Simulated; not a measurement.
# Al4Sr, PBE: a self-consistent calculation at fixed positions

Program: an electronic-structure code (development build), plane waves with its own PAW datasets. The cell is strained, with displaced atoms. It was generated, and needn't be a real material.

## Input

Lengths are in Å, energies in eV and positions fractional. Keys for the starting density, mixing and convergence are left out.

```yaml
crystal:
  lattice:
    - [0.03399, 4.561958, -0.026792]
    - [4.279154, 0.03399, -0.021124]
    - [2.182923, 2.331397, -5.590322]
  atoms:
    - { symbol: Al, position: [0.828516, 0.281152, 0.445701] }
    - { symbol: Al, position: [0.257136, 0.831516, 0.534682] }
    - { symbol: Al, position: [0.400469, 0.412459, 0.192149] }
    - { symbol: Al, position: [0.509693, 0.546127, 0.849796] }
    - { symbol: Sr, position: [0.018427, 0.007867, 0.971295] }
kpoints:
  mp_grid: { grid: [4, 5, 3], shift: [0.0, 0.5, 0.0] }
magnetization:
  spin_polarized: false
scf:
  occupations: { method: fermi_dirac }
  lower_state_search: "off"
hamiltonian:
  pseudopotentials: { kind: paw }
  xc: pbe
basis:
  ecutwfc: 420
```

## Result

- Free energy: -5691.6657 eV per cell, -1138.3331 eV per atom (its zero depends on the PAW datasets)
- Energy extrapolated to zero smearing: -5691.6273 eV per cell
- Valence electrons: 22
- k-points at the start of the run: 31
- Spin: not polarised

Electrons near each atom are the smooth valence density's integral over a sphere (radii in Å: Al 1.40, Sr 1.40). The spheres may overlap, only waves up to 11 Å⁻¹ are summed, and the values aren't ionic charges.

| Atom | Electrons |
|---|---|
| Al 1 | 1.96 |
| Al 2 | 1.99 |
| Al 3 | 2.52 |
| Al 4 | 2.41 |
| Sr 5 | 8.16 |

Long-wave Fourier components of the smooth valence density, as its integral over the cell times exp(-iG·r), in electrons:

| h k l | d, Å | Re | Im |
|---|---|---|---|
| 0 0 1 | 5.566 | 5.74 | 0.90 |
| 1 0 1 | 4.238 | 4.52 | 0.07 |
| 1 0 0 | 4.203 | 4.47 | -1.65 |
| 0 1 1 | 4.007 | 3.13 | 1.13 |
| 0 1 0 | 3.981 | 4.26 | -0.73 |
| 1 1 1 | 3.145 | 5.03 | 1.13 |
| 1 -1 0 | 3.097 | 4.89 | -0.20 |
| 1 0 2 | 2.895 | 4.14 | 1.17 |
| 1 0 -1 | 2.862 | 3.64 | -1.18 |
| 0 1 2 | 2.817 | 4.58 | 1.21 |
| 0 1 -1 | 2.790 | 4.09 | -1.01 |
| 0 0 2 | 2.783 | 4.14 | 1.61 |
| 1 1 2 | 2.756 | 4.66 | 0.51 |
| 1 1 0 | 2.720 | 4.82 | -0.76 |

This state isn't known to be the ground state.
